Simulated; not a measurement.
# Te2I3Bi2, r2SCAN: a self-consistent calculation at fixed positions

Program: an electronic-structure code (development build), plane waves with its own PAW datasets. The cell is a crystal's, with a point defect. It was generated, and needn't be a real material.

## Input

Lengths are in Å, energies in eV and positions fractional. Keys for the starting density, mixing and convergence are left out.

```yaml
crystal:
  lattice:
    - [6.932331, 4.037592, 0.048071]
    - [-2.343253, 4.093842, 0.089091]
    - [4.605536, 0.115042, 7.31371]
  atoms:
    - { symbol: Te, position: [0.129628, 0.224142, 0.379279] }
    - { symbol: Te, position: [0.611779, 0.739587, 0.437173] }
    - { symbol: I, position: [0.312622, 0.403681, 0.725934] }
    - { symbol: I, position: [0.784436, 0.918738, 0.740478] }
    - { symbol: Bi, position: [0.911353, 0.060474, 0.040001] }
    - { symbol: Bi, position: [0.531805, 0.509208, 0.982459] }
    - { symbol: I, position: [0.055748, 0.669119, 0.255693] }
kpoints:
  mp_grid: { grid: [3, 4, 3], shift: [0.5, 0.0, 0.5] }
magnetization:
  spin_polarized: false
scf:
  occupations: { method: cold, width: 0.1517 }
  lower_state_search: "off"
hamiltonian:
  pseudopotentials: { kind: paw }
  xc: r2scan
basis:
  ecutwfc: 500
```

## Result

- Free energy: -61391.8160 eV per cell, -8770.2594 eV per atom (its zero depends on the PAW datasets)
- Energy extrapolated to zero smearing: -61391.8142 eV per cell
- Valence electrons: 113
- k-points at the start of the run: 19
- Spin: not polarised

Electrons near each atom are the smooth valence density's integral over a sphere (radii in Å: Te 1.40, I 1.40, Bi 1.40). The spheres may overlap, only waves up to 11 Å⁻¹ are summed, and the values aren't ionic charges.

| Atom | Electrons |
|---|---|
| Te 1 | 14.07 |
| Te 2 | 13.90 |
| I 3 | 14.99 |
| I 4 | 15.02 |
| Bi 5 | 12.60 |
| Bi 6 | 12.59 |
| I 7 | 15.09 |

Long-wave Fourier components of the smooth valence density, as its integral over the cell times exp(-iG·r), in electrons:

| h k l | d, Å | Re | Im |
|---|---|---|---|
| 0 0 1 | 7.330 | -1.80 | -2.10 |
| 1 0 1 | 7.072 | -6.94 | -13.8 |
| 1 0 0 | 7.003 | 8.81 | 3.86 |
| 0 1 0 | 4.538 | -5.36 | 7.00 |
| 0 1 -1 | 4.439 | -8.19 | -7.66 |
| 1 0 2 | 4.195 | -14.2 | 12.2 |
| 1 0 -1 | 4.152 | 7.94 | 26.8 |
| 1 1 0 | 4.077 | -2.38 | 17.0 |
| 1 -1 1 | 4.052 | -14.6 | 10.6 |
| 2 0 1 | 4.011 | -17.6 | -7.26 |
| 0 0 2 | 3.665 | -8.82 | 12.1 |
| 1 1 1 | 3.623 | 9.67 | 12.5 |
| 1 -1 0 | 3.587 | 39.7 | 27.3 |
| 2 0 2 | 3.536 | 48.5 | -4.51 |

This state isn't known to be the ground state.
